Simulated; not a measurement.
# Cl4CoK2, a composed functional: a self-consistent calculation at fixed positions

Program: an electronic-structure code (development build), plane waves with its own PAW datasets. The cell is a known structure type with other elements put in, at an estimated volume. It was generated, and needn't be a real material.

## Input

Lengths are in Å, energies in eV and positions fractional. Keys for the starting density, mixing and convergence are left out.

```yaml
crystal:
  lattice:
    - [6.905257, 0.0, 0.0]
    - [0.0, 6.905257, 0.0]
    - [0.0, 0.0, 4.076894]
  atoms:
    - { symbol: Cl, position: [0.2323, 0.2323, 0.0] }
    - { symbol: Cl, position: [0.7677, 0.2323, 0.0] }
    - { symbol: Cl, position: [0.7677, 0.7677, 0.0] }
    - { symbol: Cl, position: [0.2323, 0.7677, 0.0] }
    - { symbol: Co, position: [0.0, 0.0, 0.0] }
    - { symbol: K, position: [0.0, 0.5, 0.5] }
    - { symbol: K, position: [0.5, 0.0, 0.5] }
kpoints:
  mp_grid: { grid: [3, 3, 5], shift: [0.0, 0.0, 0.5] }
magnetization:
  spin_polarized: false
scf:
  occupations: { method: fermi_dirac, width: 0.1381 }
  lower_state_search: "off"
hamiltonian:
  pseudopotentials: { kind: paw }
  xc: { exchange: r2scan, correlation: pbesol }
basis:
  ecutwfc: 500
```

## Result

- Free energy: -12584.4208 eV per cell, -1797.7744 eV per atom (its zero depends on the PAW datasets)
- Energy extrapolated to zero smearing: -12584.3170 eV per cell
- Valence electrons: 63
- k-points at the start of the run: 9
- Spin: not polarised

Electrons near each atom are the smooth valence density's integral over a sphere (radii in Å: Cl 1.28, Co 1.39, K 1.40). The spheres may overlap, only waves up to 11 Å⁻¹ are summed, and the values aren't ionic charges.

| Atom | Electrons |
|---|---|
| Cl 1 | 6.28 |
| Cl 2 | 6.28 |
| Cl 3 | 6.28 |
| Cl 4 | 6.28 |
| Co 5 | 16.49 |
| K 6 | 7.82 |
| K 7 | 7.82 |

Long-wave Fourier components of the smooth valence density, as the integral over the cell of the density times exp(-iG·r), in electrons:

| h k l | d, Å | Re | Im |
|---|---|---|---|
| 0 1 0 | 6.905 | 18.5 | 0.00 |
| 1 0 0 | 6.905 | 18.5 | 0.00 |
| 1 1 0 | 4.883 | 1.21 | 0.00 |
| 1 -1 0 | 4.883 | 1.21 | 0.00 |
| 0 0 1 | 4.077 | 21.2 | 0.00 |
| 0 1 1 | 3.511 | 15.3 | 0.00 |
| 0 1 -1 | 3.511 | 15.3 | 0.00 |
| 1 0 1 | 3.511 | 15.3 | 0.00 |
| 1 0 -1 | 3.511 | 15.3 | 0.00 |
| 0 2 0 | 3.453 | 8.07 | 0.00 |
| 2 0 0 | 3.453 | 8.07 | 0.00 |
| 1 1 1 | 3.130 | 23.4 | 0.00 |
| 1 1 -1 | 3.130 | 23.4 | 0.00 |
| 1 -1 1 | 3.130 | 23.4 | 0.00 |

This state isn't known to be the ground state. Spin polarisation was switched off, and a magnetic state may lie much lower.
